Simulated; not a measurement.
# Au4Eu2Si4, PBE: a self-consistent calculation at fixed positions

Program: an electronic-structure code (development build), plane waves with its own PAW datasets. The cell is a known structure type with other elements put in, at an estimated volume. It was generated, and needn't be a real material.

## Input

Lengths are in Å, energies in eV and positions fractional. Keys for the starting density, mixing and convergence are left out.

```yaml
crystal:
  lattice:
    - [0.0, 4.46642624, 0.0]
    - [4.46642624, 0.0, 0.0]
    - [4.46642624, 4.46642624, -10.74654912]
  atoms:
    - { symbol: Au, position: [0.75, 0.25, 0.25] }
    - { symbol: Au, position: [0.75, 0.25, 0.75] }
    - { symbol: Au, position: [0.25, 0.75, 0.25] }
    - { symbol: Au, position: [0.25, 0.75, 0.75] }
    - { symbol: Eu, position: [0.0, 0.0, 0.0], spin: 7.0 }
    - { symbol: Eu, position: [0.0, 0.0, 0.5], spin: -7.0 }
    - { symbol: Si, position: [0.3881, 0.3881, 0.1119] }
    - { symbol: Si, position: [0.3881, 0.3881, 0.6119] }
    - { symbol: Si, position: [0.6119, 0.6119, 0.3881] }
    - { symbol: Si, position: [0.6119, 0.6119, 0.8881] }
kpoints:
  mp_grid: { grid: [5, 5, 2], shift: [0.5, 0.5, 0.0] }
magnetization:
  spin_polarized: true
scf:
  occupations: { method: fermi_dirac }
hamiltonian:
  pseudopotentials: { kind: paw }
  xc: pbe
basis:
  ecutwfc: 420
```

## Result

- Free energy: -72678.8101 eV per cell, -7267.8810 eV per atom (its zero depends on the PAW datasets)
- Energy extrapolated to zero smearing: -72678.7039 eV per cell
- Valence electrons: 126
- k-points at the start of the run: 18
- Spin: collinear
- Total spin moment of the cell: about 0.0 μB

Electrons near each atom are the smooth valence density's integral over a sphere (radii in Å: Au 1.40, Eu 1.40, Si 1.40). The spheres may overlap, only waves up to 11 Å⁻¹ are summed, and the values aren't ionic charges. The spin moments are the program's own, from other spheres that don't overlap.

| Atom | Electrons | Spin moment, μB |
|---|---|---|
| Au 1 | 17.84 | 0.00 |
| Au 2 | 17.84 | 0.00 |
| Au 3 | 17.84 | 0.00 |
| Au 4 | 17.84 | 0.00 |
| Eu 5 | 14.71 | 6.73 |
| Eu 6 | 14.71 | -6.73 |
| Si 7 | 3.27 | -0.01 |
| Si 8 | 3.27 | 0.01 |
| Si 9 | 3.27 | 0.01 |
| Si 10 | 3.27 | -0.01 |

Long-wave Fourier components of the smooth valence density, as its integral over the cell times exp(-iG·r), in electrons:

| h k l | d, Å | Re | Im |
|---|---|---|---|
| 0 0 2 | 5.373 | -35.3 | 0.00 |
| 0 1 0 | 4.124 | 18.1 | 0.00 |
| 0 1 2 | 4.124 | 18.1 | 0.00 |
| 1 0 0 | 4.124 | 18.1 | 0.00 |
| 1 0 2 | 4.124 | 18.1 | 0.00 |
| 1 1 2 | 3.158 | -24.0 | 0.00 |
| 1 -1 0 | 3.158 | -24.0 | 0.00 |
| 0 1 4 | 2.795 | 19.7 | 0.00 |
| 0 1 -2 | 2.795 | 19.7 | 0.00 |
| 1 0 4 | 2.795 | 19.7 | 0.00 |
| 1 0 -2 | 2.795 | 19.7 | 0.00 |
| 1 1 0 | 2.723 | 60.8 | 0.00 |
| 1 1 4 | 2.723 | 60.8 | 0.00 |
| 1 -1 2 | 2.723 | 60.8 | 0.00 |

This state isn't known to be the ground state.
